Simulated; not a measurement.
# B2Cd2Sb2F2, PBE: a self-consistent calculation at fixed positions

Program: an electronic-structure code (development build), plane waves with its own PAW datasets. The cell is a known structure type with other elements put in, at an estimated volume. It was generated, and needn't be a real material.

## Input

Lengths are in Å, energies in eV and positions fractional. Keys for the starting density, mixing and convergence are left out.

```yaml
crystal:
  lattice:
    - [4.005019, 0.0, 0.0]
    - [0.0, 4.005019, 0.0]
    - [0.0, 0.0, 8.518712]
  atoms:
    - { symbol: B, position: [0.25, 0.25, 0.35865] }
    - { symbol: B, position: [0.75, 0.75, 0.64135] }
    - { symbol: Cd, position: [0.25, 0.75, 0.0] }
    - { symbol: Cd, position: [0.75, 0.25, 0.0] }
    - { symbol: Sb, position: [0.25, 0.25, 0.81486] }
    - { symbol: Sb, position: [0.75, 0.75, 0.18514] }
    - { symbol: F, position: [0.25, 0.75, 0.5] }
    - { symbol: F, position: [0.75, 0.25, 0.5] }
kpoints:
  mp_grid: { grid: [5, 5, 2], shift: [0.5, 0.5, 0.0] }
magnetization:
  spin_polarized: false
scf:
  occupations: { method: fermi_dirac }
  lower_state_search: "off"
hamiltonian:
  pseudopotentials: { kind: paw }
  xc: pbe
basis:
  ecutwfc: 420
```

## Result

- Free energy: -31392.7505 eV per cell, -3924.0938 eV per atom (its zero depends on the PAW datasets)
- Energy extrapolated to zero smearing: -31392.6985 eV per cell
- Valence electrons: 90
- k-points at the start of the run: 12
- Spin: not polarised

Electrons near each atom are the smooth valence density's integral over a sphere (radii in Å: B 1.15, Cd 1.40, Sb 1.40, F 0.96). The spheres may overlap, only waves up to 11 Å⁻¹ are summed, and the values aren't ionic charges.

| Atom | Electrons |
|---|---|
| B 1 | 1.84 |
| B 2 | 1.84 |
| Cd 3 | 19.38 |
| Cd 4 | 19.38 |
| Sb 5 | 13.39 |
| Sb 6 | 13.39 |
| F 7 | 6.56 |
| F 8 | 6.56 |

Long-wave Fourier components of the smooth valence density, as its integral over the cell times exp(-iG·r), in electrons:

| h k l | d, Å | Re | Im |
|---|---|---|---|
| 0 0 1 | 8.519 | 31.7 | 0.00 |
| 0 0 2 | 4.259 | 28.4 | 0.00 |
| 0 1 1 | 3.624 | 16.3 | 0.00 |
| 0 1 -1 | 3.624 | -16.3 | 0.00 |
| 1 0 1 | 3.624 | 16.3 | 0.00 |
| 1 0 -1 | 3.624 | -16.3 | 0.00 |
| 0 1 2 | 2.918 | 14.6 | 0.00 |
| 0 1 -2 | 2.918 | -14.6 | 0.00 |
| 1 0 2 | 2.918 | 14.6 | 0.00 |
| 1 0 -2 | 2.918 | -14.6 | 0.00 |
| 0 0 3 | 2.840 | 1.21 | 0.00 |
| 1 1 0 | 2.832 | 17.5 | 0.00 |
| 1 -1 0 | 2.832 | -17.5 | 0.00 |
| 1 1 1 | 2.687 | 9.13 | 0.00 |

This state isn't known to be the ground state.
